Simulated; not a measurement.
# GdSiRh3, r2SCAN: a self-consistent calculation at fixed positions

Program: an electronic-structure code (development build), plane waves with its own PAW datasets. The cell is a known structure type with other elements put in, at an estimated volume. It was generated, and needn't be a real material.

## Input

Lengths are in Å, energies in eV and positions fractional. Keys for the starting density, mixing and convergence are left out.

```yaml
crystal:
  lattice:
    - [4.31437, 0.0, 0.0]
    - [0.0, 4.31437, 0.0]
    - [0.0, 0.0, 4.31437]
  atoms:
    - { symbol: Gd, position: [0.0, 0.0, 0.0] }
    - { symbol: Si, position: [0.5, 0.5, 0.5] }
    - { symbol: Rh, position: [0.0, 0.5, 0.5] }
    - { symbol: Rh, position: [0.5, 0.0, 0.5] }
    - { symbol: Rh, position: [0.5, 0.5, 0.0] }
kpoints:
  mp_grid: { grid: [4, 4, 4], shift: [0.5, 0.5, 0.5] }
magnetization:
  spin_polarized: false
scf:
  occupations: { method: fermi_dirac }
  lower_state_search: standard
hamiltonian:
  pseudopotentials: { kind: paw }
  xc: r2scan
basis:
  ecutwfc: 500
```

## Result

- Free energy: -29225.7821 eV per cell, -5845.1564 eV per atom (its zero depends on the PAW datasets)
- Energy extrapolated to zero smearing: -29225.6467 eV per cell
- Valence electrons: 73
- k-points at the start of the run: 32 (the crystal's symmetry wasn't imposed)
- Spin: not polarised

Electrons near each atom are the smooth valence density's integral over a sphere (radii in Å: Gd 1.40, Si 1.40, Rh 1.40). The spheres may overlap, only waves up to 11 Å⁻¹ are summed, and the values aren't ionic charges.

| Atom | Electrons |
|---|---|
| Gd 1 | 15.83 |
| Si 2 | 5.61 |
| Rh 3 | 16.64 |
| Rh 4 | 16.64 |
| Rh 5 | 16.64 |

Long-wave Fourier components of the smooth valence density, as its integral over the cell times exp(-iG·r), in electrons:

| h k l | d, Å | Re | Im |
|---|---|---|---|
| 0 0 1 | 4.314 | -2.26 | 0.00 |
| 0 1 0 | 4.314 | -2.26 | 0.00 |
| 1 0 0 | 4.314 | -2.26 | 0.00 |
| 0 1 1 | 3.051 | 0.86 | 0.00 |
| 0 1 -1 | 3.051 | 0.86 | 0.00 |
| 1 0 1 | 3.051 | 0.86 | 0.00 |
| 1 0 -1 | 3.051 | 0.86 | 0.00 |
| 1 1 0 | 3.051 | 0.86 | 0.00 |
| 1 -1 0 | 3.051 | 0.86 | 0.00 |
| 1 1 1 | 2.491 | 35.0 | 0.00 |
| 1 1 -1 | 2.491 | 35.0 | 0.00 |
| 1 -1 1 | 2.491 | 35.0 | 0.00 |
| 1 -1 -1 | 2.491 | 35.0 | 0.00 |
| 0 0 2 | 2.157 | 29.9 | 0.00 |

This state isn't known to be the ground state.
